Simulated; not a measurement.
# CePt3, HSE06: a self-consistent calculation at fixed positions

Program: an electronic-structure code (development build), plane waves with its own PAW datasets. The cell is strained, with displaced atoms. It was generated, and needn't be a real material.

## Input

Lengths are in Å, energies in eV and positions fractional. Keys for the starting density, mixing and convergence are left out.

```yaml
crystal:
  lattice:
    - [4.377058, 0.019323, 0.038784]
    - [0.019323, 4.132609, -0.078926]
    - [0.038784, -0.078926, 4.349496]
  atoms:
    - { symbol: Ce, position: [0.986492, 0.007066, 0.995657], spin: 1.0 }
    - { symbol: Pt, position: [0.00424, 0.520533, 0.500929], spin: 0.0 }
    - { symbol: Pt, position: [0.513137, 0.000277, 0.498795], spin: 0.0 }
    - { symbol: Pt, position: [0.506767, 0.483476, 0.975611], spin: 0.0 }
kpoints:
  mp_grid: { grid: [4, 4, 4], shift: [0, 0, 0] }
magnetization:
  spin_polarized: true
scf:
  occupations: { method: fermi_dirac }
hamiltonian:
  pseudopotentials: { kind: paw }
  xc: hse06
basis:
  ecutwfc: 420
```

## Result

- Free energy: -44158.0497 eV per cell, -11039.5124 eV per atom (its zero depends on the PAW datasets)
- Energy extrapolated to zero smearing: -44158.0239 eV per cell
- Valence electrons: 66
- k-points at the start of the run: 36
- Spin: collinear
- Total spin moment of the cell: about 0.9 μB

Electrons near each atom are the smooth valence density's integral over a sphere (radii in Å: Ce 1.40, Pt 1.40). The spheres may overlap, only waves up to 11 Å⁻¹ are summed, and the values aren't ionic charges. The spin moments are the program's own, from other spheres that don't overlap.

| Atom | Electrons | Spin moment, μB |
|---|---|---|
| Ce 1 | 9.40 | 0.93 |
| Pt 2 | 16.92 | -0.02 |
| Pt 3 | 16.89 | -0.02 |
| Pt 4 | 16.93 | -0.02 |

Long-wave Fourier components of the smooth valence density, as its integral over the cell times exp(-iG·r), in electrons:

| h k l | d, Å | Re | Im |
|---|---|---|---|
| 1 0 0 | 4.376 | -6.72 | 2.03 |
| 0 0 1 | 4.347 | -6.92 | 2.32 |
| 0 1 0 | 4.130 | -6.56 | 0.01 |
| 1 0 1 | 3.112 | -6.41 | -1.16 |
| 1 0 -1 | 3.057 | -6.22 | 1.66 |
| 0 1 -1 | 3.052 | -6.44 | -1.07 |
| 1 1 0 | 3.018 | -6.19 | 3.51 |
| 1 -1 0 | 2.990 | -6.39 | -1.24 |
| 0 1 1 | 2.940 | -6.03 | -4.31 |
| 1 -1 1 | 2.510 | 29.9 | 0.75 |
| 1 1 -1 | 2.497 | 29.7 | -2.92 |
| 1 1 1 | 2.462 | 28.9 | -0.03 |
| 1 -1 -1 | 2.419 | 28.0 | -2.07 |
| 2 0 0 | 2.188 | 24.2 | -1.89 |

This state isn't known to be the ground state. A hybrid can settle in a wrong state on a partly filled d or f shell, so these values are doubtful.
